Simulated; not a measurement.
# IrMn3N, a composed functional: a self-consistent calculation at fixed positions

Program: an electronic-structure code (development build), plane waves with its own PAW datasets. The cell matches entry 1009040 of the Crystallography Open Database, at 1.041 times its volume per atom.

## Input

Lengths are in Å, energies in eV and positions fractional. Keys for the starting density, mixing and convergence are left out.

```yaml
crystal:
  lattice:
    - [3.966064, 0.0, 0.0]
    - [0.0, 3.966064, 0.0]
    - [0.0, 0.0, 3.966064]
  atoms:
    - { symbol: Ir, position: [0.0, 0.0, 0.0] }
    - { symbol: Mn, position: [0.0, 0.5, 0.5] }
    - { symbol: Mn, position: [0.5, 0.0, 0.5] }
    - { symbol: Mn, position: [0.5, 0.5, 0.0] }
    - { symbol: "N", position: [0.5, 0.5, 0.5] }
kpoints:
  mp_grid: { grid: [5, 5, 5], shift: [0.0, 0.0, 0.0] }
magnetization:
  spin_polarized: false
scf:
  occupations: { method: fermi_dirac }
  lower_state_search: "off"
hamiltonian:
  pseudopotentials: { kind: paw }
  xc: { exchange: b88, correlation: lda }
basis:
  ecutwfc: 420
```

## Result

- Free energy: -24252.1562 eV per cell, -4850.4312 eV per atom (its zero depends on the PAW datasets)
- Energy extrapolated to zero smearing: -24252.0130 eV per cell
- Valence electrons: 67
- k-points at the start of the run: 10
- Spin: not polarised

Electrons near each atom are the smooth valence density's integral over a sphere (radii in Å: Ir 1.40, Mn 1.40, N 1.02). The spheres may overlap, only waves up to 11 Å⁻¹ are summed, and the values aren't ionic charges.

| Atom | Electrons |
|---|---|
| Ir 1 | 15.85 |
| Mn 2 | 14.83 |
| Mn 3 | 14.83 |
| Mn 4 | 14.83 |
| N 5 | 5.11 |

Long-wave Fourier components of the smooth valence density, as its integral over the cell times exp(-iG·r), in electrons:

| h k l | d, Å | Re | Im |
|---|---|---|---|
| 0 0 1 | 3.966 | -3.51 | 0.00 |
| 0 1 0 | 3.966 | -3.51 | 0.00 |
| 1 0 0 | 3.966 | -3.51 | 0.00 |
| 0 1 1 | 2.804 | 2.44 | 0.00 |
| 0 1 -1 | 2.804 | 2.44 | 0.00 |
| 1 0 1 | 2.804 | 2.44 | 0.00 |
| 1 0 -1 | 2.804 | 2.44 | 0.00 |
| 1 1 0 | 2.804 | 2.44 | 0.00 |
| 1 -1 0 | 2.804 | 2.44 | 0.00 |
| 1 1 1 | 2.290 | 30.1 | 0.00 |
| 1 1 -1 | 2.290 | 30.1 | 0.00 |
| 1 -1 1 | 2.290 | 30.1 | 0.00 |
| 1 -1 -1 | 2.290 | 30.1 | 0.00 |
| 0 0 2 | 1.983 | 30.0 | 0.00 |

This state isn't known to be the ground state.
